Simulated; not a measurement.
# ScNi, PBE0: a self-consistent calculation at fixed positions

Program: an electronic-structure code (development build), plane waves with its own PAW datasets. The cell is a known structure type with other elements put in, then strained and with its atoms displaced. It was generated, and needn't be a real material.

## Input

Lengths are in Å, energies in eV and positions fractional. Keys for the starting density, mixing and convergence are left out.

```yaml
crystal:
  lattice:
    - [-0.081531, 2.271184, 2.201742]
    - [2.305014, -0.16845, 2.288661]
    - [2.200294, 2.253383, -0.063729]
  atoms:
    - { symbol: Sc, position: [0.009439, 0.990692, 0.978606] }
    - { symbol: Ni, position: [0.497492, 0.507896, 0.495556] }
kpoints:
  mp_grid: { grid: [4, 4, 4], shift: [0, 0, 0] }
magnetization:
  spin_polarized: false
scf:
  occupations: { method: fermi_dirac }
hamiltonian:
  pseudopotentials: { kind: paw }
  xc: pbe0
basis:
  ecutwfc: 420
```

## Result

The hybrid ran on the mesh above. Its free energy and density were then corrected to a 7×6×7 mesh, by adding the change that a PBE run showed between the two meshes.

- Free energy: -7972.6722 eV per cell, -3986.3361 eV per atom (its zero depends on the PAW datasets)
- Valence electrons: 29
- k-points at the start of the run: 36
- Spin: not polarised

Electrons near each atom are the smooth valence density's integral over a sphere (radii in Å: Sc 1.40, Ni 1.38). The spheres may overlap, only waves up to 11 Å⁻¹ are summed, and the values aren't ionic charges.

| Atom | Electrons |
|---|---|
| Sc 1 | 10.40 |
| Ni 2 | 18.44 |

Long-wave Fourier components of the smooth valence density, as the integral over the cell of the density times exp(-iG·r), in electrons:

| h k l | d, Å | Re | Im |
|---|---|---|---|
| 0 1 0 | 2.798 | -7.27 | 1.01 |
| 1 0 0 | 2.662 | -7.20 | -0.54 |
| 0 0 1 | 2.636 | -7.21 | 0.40 |
| 1 1 1 | 2.541 | -7.11 | 0.80 |
| 1 0 1 | 2.337 | 16.7 | 0.89 |
| 0 1 1 | 2.288 | 16.4 | 0.67 |
| 1 1 0 | 2.273 | 16.4 | -0.40 |
| 1 -1 0 | 1.704 | 12.2 | 0.23 |
| 0 1 -1 | 1.685 | 12.0 | -0.93 |
| 1 2 1 | 1.618 | 11.4 | 0.06 |
| 1 0 -1 | 1.608 | 11.3 | -0.64 |
| 2 1 1 | 1.579 | 11.0 | 0.28 |
| 1 1 2 | 1.573 | 10.9 | 0.89 |
| 1 -1 1 | 1.464 | -5.28 | -0.68 |

This state isn't known to be the ground state. Spin polarisation was switched off, and a magnetic state may lie much lower.
